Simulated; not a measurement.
# P4K4Pd2, PBEsol: a self-consistent calculation at fixed positions

Program: an electronic-structure code (development build), plane waves with its own PAW datasets. The cell matches entry 7221367 of the Crystallography Open Database, at 0.984 times its volume per atom.

## Input

Lengths are in Å, energies in eV and positions fractional. Keys for the starting density, mixing and convergence are left out.

```yaml
crystal:
  lattice:
    - [3.16031841, 6.91142491, 0.0]
    - [3.16031841, -6.91142491, 0.0]
    - [0.0, 0.0, -5.86809713]
  atoms:
    - { symbol: P, position: [0.2822, 0.0586, 0.75] }
    - { symbol: P, position: [0.7178, 0.9414, 0.25] }
    - { symbol: P, position: [0.0586, 0.2822, 0.25] }
    - { symbol: P, position: [0.9414, 0.7178, 0.75] }
    - { symbol: K, position: [0.4194, 0.5806, 0.75] }
    - { symbol: K, position: [0.5806, 0.4194, 0.25] }
    - { symbol: Pd, position: [0.0, 0.0, 0.0] }
    - { symbol: Pd, position: [0.0, 0.0, 0.5] }
    - { symbol: K, position: [0.7118, 0.2882, 0.75] }
    - { symbol: K, position: [0.2882, 0.7118, 0.25] }
kpoints:
  mp_grid: { grid: [3, 3, 3], shift: [0.5, 0.5, 0.0] }
magnetization:
  spin_polarized: false
scf:
  occupations: { method: fermi_dirac }
  lower_state_search: "off"
hamiltonian:
  pseudopotentials: { kind: paw }
  xc: pbesol
basis:
  ecutwfc: 420
```

## Result

- Free energy: -22839.1449 eV per cell, -2283.9145 eV per atom (its zero depends on the PAW datasets)
- Energy extrapolated to zero smearing: -22839.1335 eV per cell
- Valence electrons: 92
- k-points at the start of the run: 8
- Spin: not polarised

Electrons near each atom are the smooth valence density's integral over a sphere (radii in Å: P 1.39, K 1.40, Pd 1.40). The spheres may overlap, only waves up to 11 Å⁻¹ are summed, and the values aren't ionic charges.

| Atom | Electrons |
|---|---|
| P 1 | 4.83 |
| P 2 | 4.83 |
| P 3 | 4.83 |
| P 4 | 4.83 |
| K 5 | 7.83 |
| K 6 | 7.83 |
| Pd 7 | 17.54 |
| Pd 8 | 17.54 |
| K 9 | 8.08 |
| K 10 | 8.08 |

Long-wave Fourier components of the smooth valence density, as its integral over the cell times exp(-iG·r), in electrons:

| h k l | d, Å | Re | Im |
|---|---|---|---|
| 1 -1 0 | 6.911 | 30.3 | 0.00 |
| 0 1 0 | 5.748 | 21.1 | 0.00 |
| 1 0 0 | 5.748 | 21.1 | 0.00 |
| 1 -1 1 | 4.473 | 7.67 | 0.00 |
| 1 -1 -1 | 4.473 | -7.67 | 0.00 |
| 0 1 1 | 4.106 | 2.64 | 0.00 |
| 0 1 -1 | 4.106 | -2.64 | 0.00 |
| 1 0 1 | 4.106 | -2.64 | 0.00 |
| 1 0 -1 | 4.106 | 2.64 | 0.00 |
| 1 -2 0 | 3.723 | 31.4 | 0.00 |
| 2 -1 0 | 3.723 | 31.4 | 0.00 |
| 2 -2 0 | 3.456 | 18.4 | 0.00 |
| 1 1 0 | 3.160 | 40.3 | 0.00 |
| 1 -2 1 | 3.144 | 21.4 | 0.00 |

This state isn't known to be the ground state.
